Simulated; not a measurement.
# Cl4, r2SCAN: a self-consistent calculation at fixed positions

Program: an electronic-structure code (development build), plane waves with its own PAW datasets. The cell is a known structure type with other elements put in, at an estimated volume. It was generated, and needn't be a real material.

## Input

Lengths are in Å, energies in eV and positions fractional. Keys for the starting density, mixing and convergence are left out.

```yaml
crystal:
  lattice:
    - [3.10242, 2.112713, 0.0]
    - [3.10242, -2.112713, 0.0]
    - [0.0, 0.0, -8.182655]
  atoms:
    - { symbol: Cl, position: [0.1381, 0.8619, 0.8891] }
    - { symbol: Cl, position: [0.3619, 0.6381, 0.3891] }
    - { symbol: Cl, position: [0.8619, 0.1381, 0.1109] }
    - { symbol: Cl, position: [0.6381, 0.3619, 0.6109] }
kpoints:
  mp_grid: { grid: [5, 5, 3], shift: [0.5, 0.5, 0.0] }
magnetization:
  spin_polarized: false
scf:
  occupations: { method: cold, width: 0.1402 }
  lower_state_search: "off"
hamiltonian:
  pseudopotentials: { kind: paw }
  xc: r2scan
basis:
  ecutwfc: 500
```

## Result

- Free energy: -4334.2123 eV per cell, -1083.5531 eV per atom (its zero depends on the PAW datasets)
- Energy extrapolated to zero smearing: -4334.2123 eV per cell
- Valence electrons: 28
- k-points at the start of the run: 18
- Spin: not polarised

Electrons near each atom are the smooth valence density's integral over a sphere (radii in Å: Cl 1.28). The spheres may overlap, only waves up to 11 Å⁻¹ are summed, and the values aren't ionic charges.

| Atom | Electrons |
|---|---|
| Cl 1 | 6.05 |
| Cl 2 | 6.05 |
| Cl 3 | 6.05 |
| Cl 4 | 6.05 |

Long-wave Fourier components of the smooth valence density, as its integral over the cell times exp(-iG·r), in electrons:

| h k l | d, Å | Re | Im |
|---|---|---|---|
| 0 0 2 | 4.091 | 3.39 | 0.00 |
| 1 0 1 | 3.212 | 7.24 | 0.00 |
| 1 0 -1 | 3.212 | 7.24 | 0.00 |
| 0 1 1 | 3.212 | 7.24 | 0.00 |
| 0 1 -1 | 3.212 | 7.24 | 0.00 |
| 1 1 0 | 3.102 | 13.8 | 0.00 |
| 0 1 2 | 2.656 | -8.44 | 0.00 |
| 0 1 -2 | 2.656 | 8.44 | 0.00 |
| 1 0 2 | 2.656 | 8.44 | 0.00 |
| 1 0 -2 | 2.656 | -8.44 | 0.00 |
| 1 1 2 | 2.472 | 1.78 | 0.00 |
| 1 1 -2 | 2.472 | 1.78 | 0.00 |
| 1 0 3 | 2.150 | -2.66 | 0.00 |
| 1 0 -3 | 2.150 | -2.66 | 0.00 |

This state isn't known to be the ground state.
